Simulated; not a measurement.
# Tm2N2, PBE with spin-orbit coupling: a self-consistent calculation at fixed positions

Program: an electronic-structure code (development build), plane waves with its own PAW datasets. The cell is a known structure type with other elements put in, at an estimated volume. It was generated, and needn't be a real material.

## Input

Lengths are in Å, energies in eV and positions fractional. Keys for the starting density, mixing and convergence are left out.

```yaml
crystal:
  lattice:
    - [0.0, 2.456632, 2.456632]
    - [2.456632, 0.0, 2.456632]
    - [4.913264, 4.913264, 0.0]
  atoms:
    - { symbol: Tm, position: [0.0, 0.0, 0.0], spin: 2, spin_axis: [0.70711, 0.70711, 0.0] }
    - { symbol: Tm, position: [0.0, 0.0, 0.5], spin: -2, spin_axis: [0.70711, 0.70711, 0.0] }
    - { symbol: "N", position: [0.5, 0.5, 0.25] }
    - { symbol: "N", position: [0.5, 0.5, 0.75] }
kpoints:
  mp_grid: { grid: [6, 6, 3], shift: [0.0, 0.0, 0.0] }
magnetization:
  noncollinear: true
  spin_orbit: true
scf:
  occupations: { method: fermi_dirac, width: 0.0126 }
hamiltonian:
  pseudopotentials: { kind: paw_fr }
  xc: pbe
basis:
  ecutwfc: 420
```

## Result

- Free energy: -26626.9622 eV per cell, -6656.7406 eV per atom (its zero depends on the PAW datasets)
- Energy extrapolated to zero smearing: -26626.9603 eV per cell
- Valence electrons: 56
- k-points at the start of the run: 34
- Spin: spinor wavefunctions
- Total spin moment of the cell: about (0.0, 0.0, 0.0) μB

Electrons near each atom are the smooth valence density's integral over a sphere (radii in Å: Tm 1.40, N 1.02). The spheres may overlap, only waves up to 11 Å⁻¹ are summed, and the values aren't ionic charges. The spin moments are the program's own, under a smooth weight round each atom that overlaps its neighbours', so an atom can show some of a neighbour's spin and they needn't add up to the total.

| Atom | Electrons | Spin moment (x, y, z), μB |
|---|---|---|
| Tm 1 | 20.82 | 0.71, 0.71, 0.43 |
| Tm 2 | 20.82 | -0.71, -0.71, -0.43 |
| N 3 | 4.75 | 0.00, 0.00, 0.00 |
| N 4 | 4.75 | 0.00, 0.00, 0.00 |

Long-wave Fourier components of the smooth valence density, as its integral over the cell times exp(-iG·r), in electrons:

| h k l | d, Å | Re | Im |
|---|---|---|---|
| 0 0 2 | 2.837 | 23.6 | 0.00 |
| 0 1 0 | 2.837 | 23.6 | 0.00 |
| 1 0 0 | 2.837 | 23.6 | 0.00 |
| 1 1 2 | 2.837 | 23.6 | 0.00 |
| 0 1 2 | 2.457 | 33.2 | 0.00 |
| 1 0 2 | 2.457 | 33.2 | 0.00 |
| 1 1 0 | 2.457 | 33.2 | 0.00 |
| 0 1 -2 | 1.737 | 22.6 | 0.00 |
| 1 0 -2 | 1.737 | 22.6 | 0.00 |
| 1 1 4 | 1.737 | 22.6 | 0.00 |
| 1 2 2 | 1.737 | 22.6 | 0.00 |
| 1 -1 0 | 1.737 | 22.6 | 0.00 |
| 2 1 2 | 1.737 | 22.6 | 0.00 |
| 0 1 4 | 1.481 | 14.0 | 0.00 |

A later search on this cell and these settings reached a state 3.4 meV per atom lower, so the state above isn't the ground state. An open f shell has many self-consistent states, and a run often ends in a higher one.
